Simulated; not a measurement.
# BaPtGe3, a composed functional: a self-consistent calculation at fixed positions

Program: an electronic-structure code (development build), plane waves with its own PAW datasets. The cell is a slab in vacuum. It was generated, and needn't be a real material.

## Input

Lengths are in Å, energies in eV and positions fractional. Keys for the starting density, mixing and convergence are left out.

```yaml
crystal:
  lattice:
    - [4.534006, 0.0, 0.0]
    - [1.968235, 5.698099, 0.0]
    - [0.0, 0.0, 20.3692141]
  atoms:
    - { symbol: Ba, position: [0.980532, 0.070946, 0.41729641] }
    - { symbol: Pt, position: [0.455993, 0.989228, 0.55202331] }
    - { symbol: Ge, position: [0.38073, 0.347622, 0.48811834] }
    - { symbol: Ge, position: [0.012579, 0.735062, 0.58270359] }
    - { symbol: Ge, position: [0.6682, 0.577248, 0.47017835] }
kpoints:
  mp_grid: { grid: [4, 3, 1], shift: [0.0, 0.0, 0.0] }
magnetization:
  spin_polarized: false
scf:
  occupations: { method: fermi_dirac }
  lower_state_search: "off"
hamiltonian:
  pseudopotentials: { kind: paw }
  xc: { exchange: b88, correlation: lyp }
efield:
  axis: 3
  dipole_correction: true
basis:
  ecutwfc: 420
```

## Result

- Free energy: -31432.6390 eV per cell, -6286.5278 eV per atom (its zero depends on the PAW datasets)
- Energy extrapolated to zero smearing: -31432.5846 eV per cell
- Valence electrons: 70
- k-points at the start of the run: 7
- Spin: not polarised

Electrons near each atom are the smooth valence density's integral over a sphere (radii in Å: Ba 1.40, Pt 1.40, Ge 1.40). The spheres may overlap, only waves up to 11 Å⁻¹ are summed, and the values aren't ionic charges.

| Atom | Electrons |
|---|---|
| Ba 1 | 7.40 |
| Pt 2 | 16.88 |
| Ge 3 | 13.15 |
| Ge 4 | 12.53 |
| Ge 5 | 12.94 |

Long-wave Fourier components of the smooth valence density, as its integral over the cell times exp(-iG·r), in electrons:

| h k l | d, Å | Re | Im |
|---|---|---|---|
| 0 0 1 | 20.369 | -64.8 | 4.24 |
| 0 0 2 | 10.185 | 50.9 | -7.45 |
| 0 0 3 | 6.790 | -32.8 | 8.64 |
| 0 1 0 | 5.698 | 2.42 | 5.92 |
| 0 1 1 | 5.487 | -8.47 | -0.56 |
| 0 1 -1 | 5.487 | 6.34 | -8.53 |
| 0 0 4 | 5.092 | 15.3 | -7.23 |
| 0 1 2 | 4.973 | 9.96 | -7.31 |
| 0 1 -2 | 4.973 | -15.0 | 8.99 |
| 0 1 3 | 4.365 | -6.74 | 16.5 |
| 0 1 -3 | 4.365 | 20.9 | -8.32 |
| 1 0 0 | 4.285 | -10.7 | -1.83 |
| 1 0 1 | 4.194 | 15.3 | 2.06 |
| 1 0 -1 | 4.194 | 8.77 | 1.42 |

This state isn't known to be the ground state.
